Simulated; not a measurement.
# PbNCa3, a composed functional: a self-consistent calculation at fixed positions

Program: an electronic-structure code (development build), plane waves with its own PAW datasets. The cell matches entry 1527233 of the Crystallography Open Database, at 0.998 times its volume per atom.

## Input

Lengths are in Å, energies in eV and positions fractional. Keys for the starting density, mixing and convergence are left out.

```yaml
crystal:
  lattice:
    - [4.952411, 0.0, 0.0]
    - [0.0, 4.952411, 0.0]
    - [0.0, 0.0, 4.952411]
  atoms:
    - { symbol: Pb, position: [0.5, 0.5, 0.5] }
    - { symbol: "N", position: [0.0, 0.0, 0.0] }
    - { symbol: Ca, position: [0.0, 0.5, 0.5] }
    - { symbol: Ca, position: [0.5, 0.0, 0.5] }
    - { symbol: Ca, position: [0.5, 0.5, 0.0] }
kpoints:
  mp_grid: { grid: [4, 4, 4], shift: [0.5, 0.5, 0.5] }
magnetization:
  spin_polarized: false
scf:
  occupations: { method: fermi_dirac, width: 0.0151 }
  lower_state_search: "off"
hamiltonian:
  pseudopotentials: { kind: paw }
  xc: { exchange: r2scan, correlation: pbesol }
basis:
  ecutwfc: 500
```

## Result

- Free energy: -17787.2845 eV per cell, -3557.4569 eV per atom (its zero depends on the PAW datasets)
- Energy extrapolated to zero smearing: -17787.2809 eV per cell
- Valence electrons: 49
- k-points at the start of the run: 4
- Spin: not polarised

Electrons near each atom are the smooth valence density's integral over a sphere (radii in Å: Pb 1.40, N 1.02, Ca 1.40). The spheres may overlap, only waves up to 11 Å⁻¹ are summed, and the values aren't ionic charges.

| Atom | Electrons |
|---|---|
| Pb 1 | 13.09 |
| N 2 | 4.30 |
| Ca 3 | 8.82 |
| Ca 4 | 8.82 |
| Ca 5 | 8.82 |

Long-wave Fourier components of the smooth valence density, as its integral over the cell times exp(-iG·r), in electrons:

| h k l | d, Å | Re | Im |
|---|---|---|---|
| 0 0 1 | 4.952 | -14.2 | 0.00 |
| 0 1 0 | 4.952 | -14.2 | 0.00 |
| 1 0 0 | 4.952 | -14.2 | 0.00 |
| 0 1 1 | 3.502 | 6.56 | 0.00 |
| 0 1 -1 | 3.502 | 6.56 | 0.00 |
| 1 0 1 | 3.502 | 6.56 | 0.00 |
| 1 0 -1 | 3.502 | 6.56 | 0.00 |
| 1 1 0 | 3.502 | 6.56 | 0.00 |
| 1 -1 0 | 3.502 | 6.56 | 0.00 |
| 1 1 1 | 2.859 | 12.3 | 0.00 |
| 1 1 -1 | 2.859 | 12.3 | 0.00 |
| 1 -1 1 | 2.859 | 12.3 | 0.00 |
| 1 -1 -1 | 2.859 | 12.3 | 0.00 |
| 0 0 2 | 2.476 | 22.5 | 0.00 |

This state isn't known to be the ground state.
